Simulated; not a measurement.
# Hg, PBE: a self-consistent calculation at fixed positions

Program: an electronic-structure code (development build), plane waves with its own PAW datasets. The system is an isolated atom, molecule or cluster in a periodic box.

## Input

Lengths are in Å, energies in eV and positions fractional. Keys for the starting density, mixing and convergence are left out.

```yaml
crystal:
  lattice:
    - [5.896603, 0.0, 0.0]
    - [0.0, 7.646635, 0.0]
    - [0.0, 0.0, 7.445052]
  atoms:
    - { symbol: Hg, position: [0.717276, 0.111626, 0.172969] }
kpoints:
  mp_grid: { grid: [1, 1, 1], shift: [0.0, 0.0, 0.0] }
magnetization:
  spin_polarized: false
scf:
  occupations: { method: fermi_dirac }
  lower_state_search: "off"
hamiltonian:
  pseudopotentials: { kind: paw }
  xc: pbe
basis:
  ecutwfc: 420
```

## Result

- Free energy: -13813.3989 eV per cell, -13813.3989 eV per atom (its zero depends on the PAW datasets)
- Energy extrapolated to zero smearing: -13813.3989 eV per cell
- Valence electrons: 20
- k-points at the start of the run: 1
- Spin: not polarised

Electrons near each atom are the smooth valence density's integral over a sphere (radii in Å: Hg 1.40). The spheres may overlap, only waves up to 11 Å⁻¹ are summed, and the values aren't ionic charges.

| Atom | Electrons |
|---|---|
| Hg 1 | 18.46 |

Long-wave Fourier components of the smooth valence density, as its integral over the cell times exp(-iG·r), in electrons:

| h k l | d, Å | Re | Im |
|---|---|---|---|
| 0 1 0 | 7.647 | 14.1 | -11.9 |
| 0 0 1 | 7.445 | 8.54 | -16.3 |
| 1 0 0 | 5.897 | -3.57 | 17.1 |
| 0 1 1 | 5.334 | -3.67 | -16.6 |
| 0 1 -1 | 5.334 | 15.8 | 6.40 |
| 1 1 0 | 4.670 | 7.72 | 14.3 |
| 1 -1 0 | 4.670 | -12.8 | 10.0 |
| 1 0 1 | 4.622 | 12.5 | 10.3 |
| 1 0 -1 | 4.622 | -15.6 | 4.44 |
| 1 1 1 | 3.956 | 15.1 | -0.18 |
| 1 1 -1 | 3.956 | -8.40 | 12.5 |
| 1 -1 1 | 3.956 | 2.69 | 14.8 |
| 1 -1 -1 | 3.956 | -13.7 | -6.19 |
| 0 2 0 | 3.823 | 2.48 | -14.6 |

This state isn't known to be the ground state.
